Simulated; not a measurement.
# Cs4H4, PBE: a self-consistent calculation at fixed positions

Program: an electronic-structure code (development build), plane waves with its own PAW datasets. The cell is strained, with displaced atoms. It was generated, and needn't be a real material.

## Input

Lengths are in Å, energies in eV and positions fractional. Keys for the starting density, mixing and convergence are left out.

```yaml
crystal:
  lattice:
    - [-6.416341, -0.17275, 0.043155]
    - [-0.043155, -0.263265, 6.47384]
    - [3.402498, 6.862228, -3.521762]
  atoms:
    - { symbol: Cs, position: [0.994088, 0.00372, 0.014117] }
    - { symbol: Cs, position: [0.491997, 0.496565, 0.010438] }
    - { symbol: Cs, position: [0.730876, 0.212849, 0.506636] }
    - { symbol: Cs, position: [0.279305, 0.785462, 0.538573] }
    - { symbol: H, position: [0.763357, 0.766015, 0.516117] }
    - { symbol: H, position: [0.216574, 0.272432, 0.495498] }
    - { symbol: H, position: [0.027557, 0.571861, 0.045685] }
    - { symbol: H, position: [0.523968, 0.031071, 0.028723] }
kpoints:
  mp_grid: { grid: [3, 3, 3], shift: [0.0, 0.5, 0.5] }
magnetization:
  spin_polarized: false
scf:
  occupations: { method: fermi_dirac }
  lower_state_search: "off"
hamiltonian:
  pseudopotentials: { kind: paw }
  xc: pbe
basis:
  ecutwfc: 420
```

## Result

- Free energy: -22747.6096 eV per cell, -2843.4512 eV per atom (its zero depends on the PAW datasets)
- Energy extrapolated to zero smearing: -22747.6096 eV per cell
- Valence electrons: 40
- k-points at the start of the run: 14
- Spin: not polarised

Electrons near each atom are the smooth valence density's integral over a sphere (radii in Å: Cs 1.40, H 0.66). The spheres may overlap, only waves up to 11 Å⁻¹ are summed, and the values aren't ionic charges.

| Atom | Electrons |
|---|---|
| Cs 1 | 6.69 |
| Cs 2 | 6.68 |
| Cs 3 | 6.68 |
| Cs 4 | 6.68 |
| H 5 | 0.59 |
| H 6 | 0.58 |
| H 7 | 0.59 |
| H 8 | 0.59 |

Long-wave Fourier components of the smooth valence density, as its integral over the cell times exp(-iG·r), in electrons:

| h k l | d, Å | Re | Im |
|---|---|---|---|
| 0 0 1 | 6.621 | 0.10 | 0.41 |
| 0 1 -1 | 5.996 | -1.39 | -0.24 |
| 1 0 -1 | 5.891 | 0.46 | 0.22 |
| 1 0 0 | 5.655 | -1.55 | -0.03 |
| 0 1 0 | 5.631 | 2.89 | 0.02 |
| 1 1 -1 | 4.573 | 0.50 | 0.60 |
| 1 -1 0 | 4.526 | 0.00 | 0.90 |
| 1 1 -2 | 3.939 | 13.5 | 4.05 |
| 0 1 -2 | 3.788 | -0.06 | 0.12 |
| 1 -1 1 | 3.770 | 13.3 | -1.95 |
| 1 0 -2 | 3.727 | 0.34 | 0.43 |
| 1 -1 -1 | 3.704 | 13.0 | 0.73 |
| 1 1 0 | 3.608 | 12.1 | 1.14 |
| 1 0 1 | 3.550 | 1.55 | -0.63 |

This state isn't known to be the ground state.
